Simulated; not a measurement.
# ZrCs2Cl6, r2SCAN: a self-consistent calculation at fixed positions

Program: an electronic-structure code (development build), plane waves with its own PAW datasets. The cell is a known structure type with other elements put in, at an estimated volume, with no exact symmetry. It was generated, and needn't be a real material.

## Input

Lengths are in Å, energies in eV and positions fractional. Keys for the starting density, mixing and convergence are left out.

```yaml
crystal:
  lattice:
    - [-0.08282409, 5.47266689, 5.50307176]
    - [5.29167276, -0.14126769, 5.56151536]
    - [5.11837443, 5.35781216, 0.03203064]
  atoms:
    - { symbol: Zr, position: [0.990419, 0.017468, 0.964467] }
    - { symbol: Cs, position: [0.226202, 0.270478, 0.267648] }
    - { symbol: Cs, position: [0.755663, 0.799229, 0.721862] }
    - { symbol: Cl, position: [0.793375, 0.223561, 0.261924] }
    - { symbol: Cl, position: [0.277539, 0.722008, 0.228859] }
    - { symbol: Cl, position: [0.248207, 0.779064, 0.729838] }
    - { symbol: Cl, position: [0.739855, 0.26877, 0.772333] }
    - { symbol: Cl, position: [0.228585, 0.245217, 0.814765] }
    - { symbol: Cl, position: [0.738664, 0.763509, 0.246186] }
kpoints:
  mp_grid: { grid: [3, 3, 3], shift: [0.0, 0.0, 0.5] }
magnetization:
  spin_polarized: false
scf:
  occupations: { method: cold, width: 0.0142 }
  lower_state_search: "off"
hamiltonian:
  pseudopotentials: { kind: paw }
  xc: r2scan
basis:
  ecutwfc: 500
```

## Result

- Free energy: -22087.2299 eV per cell, -2454.1367 eV per atom (its zero depends on the PAW datasets)
- Energy extrapolated to zero smearing: -22087.2299 eV per cell
- Valence electrons: 72
- k-points at the start of the run: 14
- Spin: not polarised

Electrons near each atom are the smooth valence density's integral over a sphere (radii in Å: Zr 1.40, Cs 1.40, Cl 1.28). The spheres may overlap, only waves up to 11 Å⁻¹ are summed, and the values aren't ionic charges.

| Atom | Electrons |
|---|---|
| Zr 1 | 9.58 |
| Cs 2 | 6.67 |
| Cs 3 | 6.67 |
| Cl 4 | 6.19 |
| Cl 5 | 6.16 |
| Cl 6 | 6.20 |
| Cl 7 | 6.21 |
| Cl 8 | 6.19 |
| Cl 9 | 6.16 |

Long-wave Fourier components of the smooth valence density, as the integral over the cell of the density times exp(-iG·r), in electrons:

| h k l | d, Å | Re | Im |
|---|---|---|---|
| 0 1 0 | 6.395 | 11.8 | -1.28 |
| 1 0 0 | 6.304 | 11.4 | 0.46 |
| 1 1 1 | 6.172 | 8.47 | 1.65 |
| 0 0 1 | 6.121 | 10.3 | 1.20 |
| 1 1 0 | 5.516 | 8.57 | -1.25 |
| 1 0 1 | 5.481 | 7.32 | -0.07 |
| 0 1 1 | 5.242 | 7.59 | 0.91 |
| 0 1 -1 | 3.896 | 6.01 | -6.70 |
| 1 -1 0 | 3.882 | 7.18 | 6.80 |
| 2 1 1 | 3.880 | 6.05 | -0.22 |
| 1 2 1 | 3.832 | 5.86 | -0.05 |
| 1 0 -1 | 3.768 | 6.72 | -2.58 |
| 1 1 2 | 3.701 | 5.47 | 0.43 |
| 1 -1 1 | 3.348 | 11.1 | 1.70 |

This state isn't known to be the ground state.
